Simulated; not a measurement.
# Ru4Se8, PBEsol: a self-consistent calculation at fixed positions

Program: an electronic-structure code (development build), plane waves with its own PAW datasets. The cell is strained, with displaced atoms. It was generated, and needn't be a real material.

## Input

Lengths are in Å, energies in eV and positions fractional. Keys for the starting density, mixing and convergence are left out.

```yaml
crystal:
  lattice:
    - [5.931129, -0.00387, -0.037425]
    - [-0.00387, 5.884815, -0.000331]
    - [-0.037425, -0.000331, 5.868193]
  atoms:
    - { symbol: Ru, position: [0.002632, 0.000268, 0.996058] }
    - { symbol: Ru, position: [0.506353, 0.997467, 0.502593] }
    - { symbol: Ru, position: [0.502296, 0.494841, 0.999552] }
    - { symbol: Ru, position: [0.003046, 0.492107, 0.50602] }
    - { symbol: Se, position: [0.37518, 0.381414, 0.376907] }
    - { symbol: Se, position: [0.119185, 0.615561, 0.878415] }
    - { symbol: Se, position: [0.876709, 0.116299, 0.613302] }
    - { symbol: Se, position: [0.619416, 0.881815, 0.115692] }
    - { symbol: Se, position: [0.628037, 0.620604, 0.624145] }
    - { symbol: Se, position: [0.880095, 0.379818, 0.117208] }
    - { symbol: Se, position: [0.119545, 0.884789, 0.378602] }
    - { symbol: Se, position: [0.388922, 0.119797, 0.885689] }
kpoints:
  mp_grid: { grid: [3, 3, 3], shift: [0.0, 0.5, 0.5] }
magnetization:
  spin_polarized: false
scf:
  occupations: { method: fermi_dirac }
  lower_state_search: "off"
hamiltonian:
  pseudopotentials: { kind: paw }
  xc: pbesol
basis:
  ecutwfc: 420
```

## Result

- Free energy: -66665.2999 eV per cell, -5555.4417 eV per atom (its zero depends on the PAW datasets)
- Energy extrapolated to zero smearing: -66665.2956 eV per cell
- Valence electrons: 192
- k-points at the start of the run: 14
- Spin: not polarised

Electrons near each atom are the smooth valence density's integral over a sphere (radii in Å: Ru 1.40, Se 1.40). The spheres may overlap, only waves up to 11 Å⁻¹ are summed, and the values aren't ionic charges.

| Atom | Electrons |
|---|---|
| Ru 1 | 15.45 |
| Ru 2 | 15.47 |
| Ru 3 | 15.51 |
| Ru 4 | 15.50 |
| Se 5 | 15.25 |
| Se 6 | 15.28 |
| Se 7 | 15.34 |
| Se 8 | 15.27 |
| Se 9 | 15.26 |
| Se 10 | 15.27 |
| Se 11 | 15.23 |
| Se 12 | 15.31 |

Long-wave Fourier components of the smooth valence density, as its integral over the cell times exp(-iG·r), in electrons:

| h k l | d, Å | Re | Im |
|---|---|---|---|
| 1 0 0 | 5.931 | 0.13 | 1.30 |
| 0 1 0 | 5.885 | 0.34 | -1.30 |
| 0 0 1 | 5.868 | 0.80 | 0.86 |
| 1 0 -1 | 4.198 | -0.02 | -0.42 |
| 1 -1 0 | 4.180 | -0.45 | 1.07 |
| 1 1 0 | 4.175 | -1.36 | 0.89 |
| 0 1 -1 | 4.155 | 0.49 | 0.65 |
| 0 1 1 | 4.155 | -1.61 | -1.04 |
| 1 0 1 | 4.145 | -3.12 | -0.19 |
| 1 -1 -1 | 3.419 | 6.00 | -1.13 |
| 1 1 -1 | 3.416 | 6.96 | 1.37 |
| 1 -1 1 | 3.390 | 6.32 | -3.22 |
| 1 1 1 | 3.387 | 6.04 | -1.03 |
| 2 0 0 | 2.965 | 43.0 | -1.85 |

This state isn't known to be the ground state.
